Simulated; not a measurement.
# Se4Cu2Al2, PBE: a self-consistent calculation at fixed positions

Program: an electronic-structure code (development build), plane waves with its own PAW datasets. The cell is a slab in vacuum. It was generated, and needn't be a real material.

## Input

Lengths are in Å, energies in eV and positions fractional. Keys for the starting density, mixing and convergence are left out.

```yaml
crystal:
  lattice:
    - [5.680118, 0.0, 0.0]
    - [-0.070067, 5.60454, 0.0]
    - [0.0, 0.0, 21.34976734]
  atoms:
    - { symbol: Se, position: [0.748228, 0.691653, 0.52499491] }
    - { symbol: Se, position: [0.666901, 0.201263, 0.3981308] }
    - { symbol: Se, position: [0.19909, 0.133078, 0.54058552] }
    - { symbol: Se, position: [0.252901, 0.67682, 0.40789011] }
    - { symbol: Cu, position: [0.446997, 0.428381, 0.6018692], spin: 1.0 }
    - { symbol: Cu, position: [0.962583, 0.446376, 0.46360664], spin: 1.0 }
    - { symbol: Al, position: [0.920592, 0.857212, 0.595179] }
    - { symbol: Al, position: [0.43864, 0.922465, 0.45728443] }
kpoints:
  mp_grid: { grid: [3, 3, 1], shift: [0.5, 0.5, 0.0] }
magnetization:
  spin_polarized: true
scf:
  occupations: { method: fermi_dirac }
hamiltonian:
  pseudopotentials: { kind: paw }
  xc: pbe
efield:
  axis: 3
  dipole_correction: true
basis:
  ecutwfc: 420
```

## Result

- Free energy: -36199.1132 eV per cell, -4524.8892 eV per atom (its zero depends on the PAW datasets)
- Energy extrapolated to zero smearing: -36199.0285 eV per cell
- Valence electrons: 108
- k-points at the start of the run: 5
- Spin: collinear
- Total spin moment of the cell: about 0.5 μB

Electrons near each atom are the smooth valence density's integral over a sphere (radii in Å: Se 1.40, Cu 1.40, Al 1.40). The spheres may overlap, only waves up to 11 Å⁻¹ are summed, and the values aren't ionic charges. The spin moments are the program's own, from other spheres that don't overlap.

| Atom | Electrons | Spin moment, μB |
|---|---|---|
| Se 1 | 15.33 | 0.02 |
| Se 2 | 14.87 | -0.01 |
| Se 3 | 15.02 | 0.04 |
| Se 4 | 15.17 | 0.00 |
| Cu 5 | 18.01 | 0.01 |
| Cu 6 | 18.46 | 0.01 |
| Al 7 | 2.38 | 0.05 |
| Al 8 | 2.60 | 0.00 |

Long-wave Fourier components of the smooth valence density, as its integral over the cell times exp(-iG·r), in electrons:

| h k l | d, Å | Re | Im |
|---|---|---|---|
| 0 0 1 | 21.350 | -95.7 | -3.90 |
| 0 0 2 | 10.675 | 63.9 | 6.07 |
| 0 0 3 | 7.117 | -25.1 | -5.51 |
| 1 0 0 | 5.680 | -2.62 | -2.67 |
| 0 1 0 | 5.604 | -26.9 | -9.15 |
| 1 0 1 | 5.489 | 3.13 | -5.21 |
| 1 0 -1 | 5.489 | -5.66 | 8.45 |
| 0 1 1 | 5.421 | 25.8 | 4.14 |
| 0 1 -1 | 5.421 | 21.6 | 9.94 |
| 0 0 4 | 5.337 | -6.80 | 2.32 |
| 1 0 2 | 5.014 | 4.00 | 13.1 |
| 1 0 -2 | 5.014 | 18.0 | -10.5 |
| 0 1 2 | 4.962 | -18.8 | 1.15 |
| 0 1 -2 | 4.962 | -11.6 | -4.43 |

This state isn't known to be the ground state.
